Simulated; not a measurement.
# CoO2H2, a composed functional: a self-consistent calculation at fixed positions

Program: an electronic-structure code (development build), plane waves with its own PAW datasets. The cell matches entry 1548810 of the Crystallography Open Database, at 1.019 times its volume per atom.

## Input

Lengths are in Å, energies in eV and positions fractional. Keys for the starting density, mixing and convergence are left out.

```yaml
crystal:
  lattice:
    - [3.206225, 0.0, 0.0]
    - [-1.603112, 2.776675, 0.0]
    - [0.0, 0.0, 4.682537]
  atoms:
    - { symbol: Co, position: [0.0, 0.0, 0.0], spin: 3.0 }
    - { symbol: O, position: [0.3333, 0.6667, 0.2246] }
    - { symbol: O, position: [0.6667, 0.3333, 0.7754] }
    - { symbol: H, position: [0.3333, 0.6667, 0.429] }
    - { symbol: H, position: [0.6667, 0.3333, 0.571] }
kpoints:
  mp_grid: { grid: [4, 4, 2], shift: [0, 0, 0] }
magnetization:
  spin_polarized: true
scf:
  occupations: { method: gaussian, width: 0.1608 }
hamiltonian:
  pseudopotentials: { kind: paw }
  xc: { preset: r2scan0, exx: 0.282 }
basis:
  ecutwfc: 500
```

## Result

The hybrid ran on the mesh above. Its free energy and density were then corrected to a 6×6×4 mesh, by adding the change that an r2SCAN run showed between the two meshes.

- Free energy: -6298.5408 eV per cell, -1259.7082 eV per atom (its zero depends on the PAW datasets)
- Valence electrons: 31
- Spin: collinear
- Total spin moment of the cell: about 3.0 μB

Electrons near each atom are the smooth valence density's integral over a sphere (radii in Å: Co 1.39, O 0.95, H 0.66). The spheres may overlap, only waves up to 11 Å⁻¹ are summed, and the values aren't ionic charges. The spin moments are the program's own, from other spheres that don't overlap.

| Atom | Electrons | Spin moment, μB |
|---|---|---|
| Co 1 | 16.25 | 2.70 |
| O 2 | 5.93 | 0.04 |
| O 3 | 5.93 | 0.04 |
| H 4 | 1.08 | 0.00 |
| H 5 | 1.08 | 0.00 |

Long-wave Fourier components of the smooth valence density, as its integral over the cell times exp(-iG·r), in electrons:

| h k l | d, Å | Re | Im |
|---|---|---|---|
| 0 0 1 | 4.683 | 15.0 | 0.00 |
| 0 1 0 | 2.777 | 7.20 | 0.00 |
| 1 0 0 | 2.777 | 7.23 | 0.00 |
| 1 -1 0 | 2.777 | 7.20 | 0.00 |
| 0 1 1 | 2.388 | 17.5 | 0.00 |
| 0 1 -1 | 2.388 | 3.93 | 0.00 |
| 1 0 1 | 2.388 | 3.99 | 0.00 |
| 1 0 -1 | 2.388 | 17.5 | 0.00 |
| 1 -1 1 | 2.388 | 17.5 | 0.00 |
| 1 -1 -1 | 2.388 | 3.93 | 0.00 |
| 0 0 2 | 2.341 | 4.08 | 0.00 |
| 0 1 2 | 1.790 | 12.0 | 0.00 |
| 0 1 -2 | 1.790 | 10.0 | 0.00 |
| 1 0 2 | 1.790 | 10.1 | 0.00 |

This state isn't known to be the ground state. A hybrid can settle in a wrong state on a partly filled d or f shell, so these values are doubtful.
